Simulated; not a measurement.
# Ag4Lu, PBE: a self-consistent calculation at fixed positions

Program: an electronic-structure code (development build), plane waves with its own PAW datasets. The cell matches entry 2105365 of the Crystallography Open Database, at 1.031 times its volume per atom.

## Input

Lengths are in Å, energies in eV and positions fractional. Keys for the starting density, mixing and convergence are left out.

```yaml
crystal:
  lattice:
    - [0.0, 0.0, 4.200835]
    - [3.369073, -3.369073, 2.100417]
    - [3.369073, 3.369073, -2.100417]
  atoms:
    - { symbol: Ag, position: [0.4, 0.8, 0.6] }
    - { symbol: Ag, position: [0.2, 0.4, 0.8] }
    - { symbol: Ag, position: [0.6, 0.2, 0.4] }
    - { symbol: Ag, position: [0.8, 0.6, 0.2] }
    - { symbol: Lu, position: [0.0, 0.0, 0.0] }
kpoints:
  mp_grid: { grid: [5, 4, 4], shift: [0.0, 0.0, 0.0] }
magnetization:
  spin_polarized: false
scf:
  occupations: { method: fermi_dirac }
  lower_state_search: "off"
hamiltonian:
  pseudopotentials: { kind: paw }
  xc: pbe
basis:
  ecutwfc: 420
```

## Result

- Free energy: -45095.7133 eV per cell, -9019.1427 eV per atom (its zero depends on the PAW datasets)
- Energy extrapolated to zero smearing: -45095.6809 eV per cell
- Valence electrons: 101
- k-points at the start of the run: 42
- Spin: not polarised

Electrons near each atom are the smooth valence density's integral over a sphere (radii in Å: Ag 1.40, Lu 1.40). The spheres may overlap, only waves up to 11 Å⁻¹ are summed, and the values aren't ionic charges.

| Atom | Electrons |
|---|---|
| Ag 1 | 18.09 |
| Ag 2 | 18.09 |
| Ag 3 | 18.09 |
| Ag 4 | 18.09 |
| Lu 5 | 22.87 |

Long-wave Fourier components of the smooth valence density, as its integral over the cell times exp(-iG·r), in electrons:

| h k l | d, Å | Re | Im |
|---|---|---|---|
| 0 1 0 | 4.765 | 5.02 | 0.00 |
| 0 0 1 | 4.765 | 5.02 | 0.00 |
| 1 0 -1 | 3.565 | 4.62 | 0.00 |
| 1 1 0 | 3.565 | 4.62 | 0.00 |
| 1 0 0 | 3.565 | 4.62 | 0.00 |
| 1 1 -1 | 3.565 | 4.62 | 0.00 |
| 0 1 1 | 3.369 | 4.57 | 0.00 |
| 0 1 -1 | 3.369 | 4.57 | 0.00 |
| 1 0 -2 | 2.449 | 4.46 | 0.00 |
| 1 1 1 | 2.449 | 4.46 | 0.00 |
| 1 1 -2 | 2.449 | 57.2 | 0.00 |
| 1 2 0 | 2.449 | 57.2 | 0.00 |
| 1 2 -1 | 2.449 | 4.46 | 0.00 |
| 1 -1 0 | 2.449 | 4.46 | 0.00 |

This state isn't known to be the ground state.
